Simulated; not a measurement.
# Sb4Sm2, PBE +U: a self-consistent calculation at fixed positions

Program: an electronic-structure code (development build), plane waves with its own PAW datasets. The cell is a known structure type with other elements put in, at an estimated volume. It was generated, and needn't be a real material.

## Input

Lengths are in Å, energies in eV and positions fractional. Keys for the starting density, mixing and convergence are left out.

```yaml
crystal:
  lattice:
    - [3.92221772, 3.92221772, 0.0]
    - [5.88332608, 1.96110836, -4.83897708]
    - [1.96110836, 5.88332608, -4.83897708]
  atoms:
    - { symbol: Sb, position: [0.1666, 0.1667, 0.1667] }
    - { symbol: Sb, position: [0.6666, 0.6667, 0.6667] }
    - { symbol: Sb, position: [0.3334, 0.3333, 0.3333] }
    - { symbol: Sb, position: [0.8334, 0.8333, 0.8333] }
    - { symbol: Sm, position: [0.0, 0.0, 0.0] }
    - { symbol: Sm, position: [0.5, 0.5, 0.5] }
kpoints:
  mp_grid: { grid: [5, 4, 4], shift: [0.5, 0.0, 0.0] }
magnetization:
  spin_polarized: true
scf:
  occupations: { method: fermi_dirac }
hamiltonian:
  pseudopotentials: { kind: paw }
  xc: pbe
  hubbard:
    projectors: all-electron-ortho-atomic
    sites: [{ species: Sm, l: f, u_eff: 2.13 }]
basis:
  ecutwfc: 420
```

## Result

- Free energy: -42428.8237 eV per cell, -7071.4706 eV per atom (its zero depends on the PAW datasets)
- Energy extrapolated to zero smearing: -42428.7055 eV per cell
- Valence electrons: 92
- k-points at the start of the run: 27
- Spin: collinear
- Total spin moment of the cell: about 12.3 μB

Electrons near each atom are the smooth valence density's integral over a sphere (radii in Å: Sb 1.40, Sm 1.40). The spheres may overlap, only waves up to 11 Å⁻¹ are summed, and the values aren't ionic charges. The spin moments are the program's own, from other spheres that don't overlap.

| Atom | Electrons | Spin moment, μB |
|---|---|---|
| Sb 1 | 13.15 | 0.06 |
| Sb 2 | 13.15 | 0.06 |
| Sb 3 | 13.15 | 0.06 |
| Sb 4 | 13.15 | 0.06 |
| Sm 5 | 13.88 | 5.66 |
| Sm 6 | 13.88 | 5.66 |

Long-wave Fourier components of the smooth valence density, as its integral over the cell times exp(-iG·r), in electrons:

| h k l | d, Å | Re | Im |
|---|---|---|---|
| 0 1 1 | 4.839 | 0.65 | 0.00 |
| 1 0 1 | 3.635 | 0.09 | 0.00 |
| 1 1 0 | 3.635 | 0.09 | 0.00 |
| 1 1 2 | 3.635 | 0.09 | 0.00 |
| 1 2 1 | 3.635 | 0.09 | 0.00 |
| 0 1 -1 | 2.773 | 49.1 | 0.00 |
| 2 2 2 | 2.773 | 49.1 | 0.00 |
| 1 0 -1 | 2.491 | 44.0 | 0.00 |
| 1 2 3 | 2.491 | 44.0 | 0.00 |
| 1 -1 0 | 2.491 | 44.0 | 0.00 |
| 1 3 2 | 2.491 | 44.0 | 0.00 |
| 0 2 2 | 2.420 | -0.89 | 0.00 |
| 0 0 2 | 2.406 | -0.74 | 0.00 |
| 0 2 0 | 2.406 | -0.74 | 0.00 |

A later search on this cell and these settings reached a lower state, so the state above isn't the ground state. An open f shell has many self-consistent states, and a run often ends in a higher one.
